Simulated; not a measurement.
# RhBi3Eu, a composed functional: a self-consistent calculation at fixed positions

Program: an electronic-structure code (development build), plane waves with its own PAW datasets. The cell is a known structure type with other elements put in, at an estimated volume. It was generated, and needn't be a real material.

## Input

Lengths are in Å, energies in eV and positions fractional. Keys for the starting density, mixing and convergence are left out.

```yaml
crystal:
  lattice:
    - [4.892433, 0.0, 0.0]
    - [0.0, 4.892433, 0.0]
    - [0.0, 0.0, 4.892433]
  atoms:
    - { symbol: Rh, position: [0.0, 0.0, 0.0] }
    - { symbol: Bi, position: [0.5, 0.0, 0.0] }
    - { symbol: Bi, position: [0.0, 0.5, 0.0] }
    - { symbol: Bi, position: [0.0, 0.0, 0.5] }
    - { symbol: Eu, position: [0.5, 0.5, 0.5] }
kpoints:
  mp_grid: { grid: [4, 4, 4], shift: [0.5, 0.5, 0.5] }
magnetization:
  spin_polarized: false
scf:
  occupations: { method: fermi_dirac }
  lower_state_search: standard
hamiltonian:
  pseudopotentials: { kind: paw }
  xc: { exchange: r2scan, correlation: pbe }
basis:
  ecutwfc: 500
```

## Result

- Free energy: -52412.3909 eV per cell, -10482.4782 eV per atom (its zero depends on the PAW datasets)
- Energy extrapolated to zero smearing: -52412.3010 eV per cell
- Valence electrons: 79
- k-points at the start of the run: 32 (the crystal's symmetry wasn't imposed)
- Spin: not polarised

Electrons near each atom are the smooth valence density's integral over a sphere (radii in Å: Rh 1.40, Bi 1.40, Eu 1.40). The spheres may overlap, only waves up to 11 Å⁻¹ are summed, and the values aren't ionic charges.

| Atom | Electrons |
|---|---|
| Rh 1 | 17.31 |
| Bi 2 | 13.16 |
| Bi 3 | 13.16 |
| Bi 4 | 13.17 |
| Eu 5 | 14.72 |

Long-wave Fourier components of the smooth valence density, as its integral over the cell times exp(-iG·r), in electrons:

| h k l | d, Å | Re | Im |
|---|---|---|---|
| 0 0 1 | 4.892 | 12.5 | 0.00 |
| 0 1 0 | 4.892 | 12.5 | 0.00 |
| 1 0 0 | 4.892 | 12.5 | 0.00 |
| 0 1 1 | 3.459 | 13.6 | 0.00 |
| 0 1 -1 | 3.459 | 13.6 | 0.00 |
| 1 0 1 | 3.459 | 13.6 | 0.00 |
| 1 0 -1 | 3.459 | 13.6 | 0.00 |
| 1 1 0 | 3.459 | 13.6 | 0.00 |
| 1 -1 0 | 3.459 | 13.6 | 0.00 |
| 1 1 1 | 2.825 | -20.8 | 0.00 |
| 1 1 -1 | 2.825 | -20.8 | 0.00 |
| 1 -1 1 | 2.825 | -20.8 | 0.00 |
| 1 -1 -1 | 2.825 | -20.8 | 0.00 |
| 0 0 2 | 2.446 | 35.0 | 0.00 |

This state isn't known to be the ground state.
